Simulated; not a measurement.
# Li4In4S7Se, a composed functional: a self-consistent calculation at fixed positions

Program: an electronic-structure code (development build), plane waves with its own PAW datasets. The cell is a crystal's, with a point defect. It was generated, and needn't be a real material.

## Input

Lengths are in Å, energies in eV and positions fractional. Keys for the starting density, mixing and convergence are left out.

```yaml
crystal:
  lattice:
    - [6.669273, -0.007234, 0.012798]
    - [-0.007695, 7.093262, -0.002931]
    - [0.015914, -0.003426, 8.289645]
  atoms:
    - { symbol: Li, position: [0.57204, 0.117441, 0.422132] }
    - { symbol: Li, position: [0.551443, 0.597344, 0.090518] }
    - { symbol: Li, position: [0.094083, 0.908222, 0.606011] }
    - { symbol: Li, position: [0.058922, 0.409565, 0.902078] }
    - { symbol: In, position: [0.045402, 0.409321, 0.380725] }
    - { symbol: In, position: [0.075026, 0.908172, 0.154997] }
    - { symbol: In, position: [0.572461, 0.569237, 0.625173] }
    - { symbol: In, position: [0.574177, 0.053555, 0.870785] }
    - { symbol: S, position: [0.196252, 0.603316, 0.095824] }
    - { symbol: S, position: [0.207035, 0.0725, 0.359391] }
    - { symbol: S, position: [0.677455, 0.441211, 0.885188] }
    - { symbol: S, position: [0.708209, 0.906573, 0.616269] }
    - { symbol: S, position: [0.693887, 0.431174, 0.369532] }
    - { symbol: Se, position: [0.729812, 0.921308, 0.122583] }
    - { symbol: S, position: [0.126091, 0.565847, 0.610935] }
    - { symbol: S, position: [0.219497, 0.062966, 0.865963] }
kpoints:
  mp_grid: { grid: [3, 3, 2], shift: [0.5, 0.5, 0.5] }
magnetization:
  spin_polarized: false
scf:
  occupations: { method: fermi_dirac, width: 0.0513 }
  lower_state_search: "off"
hamiltonian:
  pseudopotentials: { kind: paw }
  xc:
    exchange: { pbe: { weight: 1.0, kappa: 1.084, mu: 0.1585 } }
    correlation: { pbe: { weight: 1.0, beta: 0.08 } }
basis:
  ecutwfc: 420
```

## Result

- Free energy: -34663.6390 eV per cell, -2166.4774 eV per atom (its zero depends on the PAW datasets)
- Energy extrapolated to zero smearing: -34663.6390 eV per cell
- Valence electrons: 122
- k-points at the start of the run: 9
- Spin: not polarised

Electrons near each atom are the smooth valence density's integral over a sphere (radii in Å: Li 1.40, In 1.40, S 1.32, Se 1.40). The spheres may overlap, only waves up to 11 Å⁻¹ are summed, and the values aren't ionic charges.

| Atom | Electrons |
|---|---|
| Li 1 | 2.74 |
| Li 2 | 2.94 |
| Li 3 | 2.71 |
| Li 4 | 2.67 |
| In 5 | 11.56 |
| In 6 | 11.80 |
| In 7 | 11.38 |
| In 8 | 11.49 |
| S 9 | 5.35 |
| S 10 | 5.44 |
| S 11 | 5.30 |
| S 12 | 5.31 |
| S 13 | 5.39 |
| Se 14 | 15.23 |
| S 15 | 5.33 |
| S 16 | 5.31 |

Long-wave Fourier components of the smooth valence density, as its integral over the cell times exp(-iG·r), in electrons:

| h k l | d, Å | Re | Im |
|---|---|---|---|
| 0 0 1 | 8.290 | 5.53 | -7.36 |
| 0 1 0 | 7.093 | 8.51 | 7.75 |
| 1 0 0 | 6.669 | 0.91 | 11.7 |
| 0 1 -1 | 5.392 | 21.6 | 13.2 |
| 0 1 1 | 5.387 | 27.5 | -0.67 |
| 1 0 1 | 5.206 | -7.62 | -16.9 |
| 1 0 -1 | 5.187 | -0.26 | 26.8 |
| 1 -1 0 | 4.864 | 1.97 | 4.77 |
| 1 1 0 | 4.854 | -6.63 | 5.06 |
| 1 -1 1 | 4.201 | 2.64 | -1.88 |
| 1 1 1 | 4.193 | 5.25 | 13.5 |
| 1 -1 -1 | 4.189 | -4.94 | 4.01 |
| 1 1 -1 | 4.184 | -3.89 | 15.4 |
| 0 0 2 | 4.145 | 2.03 | -8.32 |

This state isn't known to be the ground state.
